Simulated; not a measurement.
# Er4O8Na4, PBE: a self-consistent calculation at fixed positions

Program: an electronic-structure code (development build), plane waves with its own PAW datasets. The cell matches entry 1533712 of the Crystallography Open Database, at 1.024 times its volume per atom.

## Input

Lengths are in Å, energies in eV and positions fractional. Keys for the starting density, mixing and convergence are left out.

```yaml
crystal:
  lattice:
    - [-0.072068, 6.620608, 3.331093]
    - [4.929485, 0.0, 3.331093]
    - [5.07362, 0.0, -3.331093]
  atoms:
    - { symbol: Er, position: [0.634, 0.683, 0.067] }
    - { symbol: Er, position: [0.366, 0.317, 0.933] }
    - { symbol: O, position: [0.114, 0.177, 0.035] }
    - { symbol: O, position: [0.114, 0.709, 0.579] }
    - { symbol: O, position: [0.886, 0.823, 0.965] }
    - { symbol: O, position: [0.886, 0.291, 0.421] }
    - { symbol: Na, position: [0.144, 0.428, 0.322] }
    - { symbol: Na, position: [0.856, 0.572, 0.678] }
    - { symbol: O, position: [0.614, 0.949, 0.255] }
    - { symbol: O, position: [0.614, 0.437, 0.859] }
    - { symbol: O, position: [0.386, 0.051, 0.745] }
    - { symbol: O, position: [0.386, 0.563, 0.141] }
    - { symbol: Er, position: [0.114, 0.943, 0.807] }
    - { symbol: Er, position: [0.886, 0.057, 0.193] }
    - { symbol: Na, position: [0.622, 0.189, 0.561] }
    - { symbol: Na, position: [0.378, 0.811, 0.439] }
kpoints:
  mp_grid: { grid: [3, 4, 4], shift: [0.5, 0.5, 0.0] }
magnetization:
  spin_polarized: false
scf:
  occupations: { method: fermi_dirac }
  lower_state_search: "off"
hamiltonian:
  pseudopotentials: { kind: paw }
  xc: pbe
basis:
  ecutwfc: 420
```

## Result

- Free energy: -58849.3076 eV per cell, -3678.0817 eV per atom (its zero depends on the PAW datasets)
- Energy extrapolated to zero smearing: -58848.2435 eV per cell
- Valence electrons: 172
- k-points at the start of the run: 24
- Spin: not polarised

Electrons near each atom are the smooth valence density's integral over a sphere (radii in Å: Er 1.40, O 0.95, Na 1.40). The spheres may overlap, only waves up to 11 Å⁻¹ are summed, and the values aren't ionic charges.

| Atom | Electrons |
|---|---|
| Er 1 | 20.18 |
| Er 2 | 20.18 |
| O 3 | 5.65 |
| O 4 | 5.65 |
| O 5 | 5.65 |
| O 6 | 5.65 |
| Na 7 | 8.40 |
| Na 8 | 8.40 |
| O 9 | 5.66 |
| O 10 | 5.66 |
| O 11 | 5.66 |
| O 12 | 5.66 |
| Er 13 | 20.13 |
| Er 14 | 20.13 |
| Na 15 | 8.38 |
| Na 16 | 8.38 |

Long-wave Fourier components of the smooth valence density, as its integral over the cell times exp(-iG·r), in electrons:

| h k l | d, Å | Re | Im |
|---|---|---|---|
| 1 0 0 | 6.621 | 1.83 | 0.00 |
| 0 0 1 | 5.158 | 33.2 | 0.00 |
| 1 0 -1 | 5.158 | -33.2 | 0.00 |
| 0 1 0 | 5.071 | 13.6 | 0.00 |
| 1 1 0 | 5.071 | 13.6 | 0.00 |
| 1 1 1 | 3.990 | -1.84 | 0.00 |
| 1 -1 -1 | 3.990 | 1.84 | 0.00 |
| 1 0 1 | 3.467 | 9.53 | 0.00 |
| 2 0 -1 | 3.467 | -9.53 | 0.00 |
| 1 -1 0 | 3.440 | 29.3 | 0.00 |
| 2 1 0 | 3.440 | 29.3 | 0.00 |
| 2 0 0 | 3.310 | 3.40 | 0.00 |
| 0 1 -1 | 2.976 | -0.57 | 0.00 |
| 2 1 -1 | 2.976 | 0.57 | 0.00 |

This state isn't known to be the ground state.
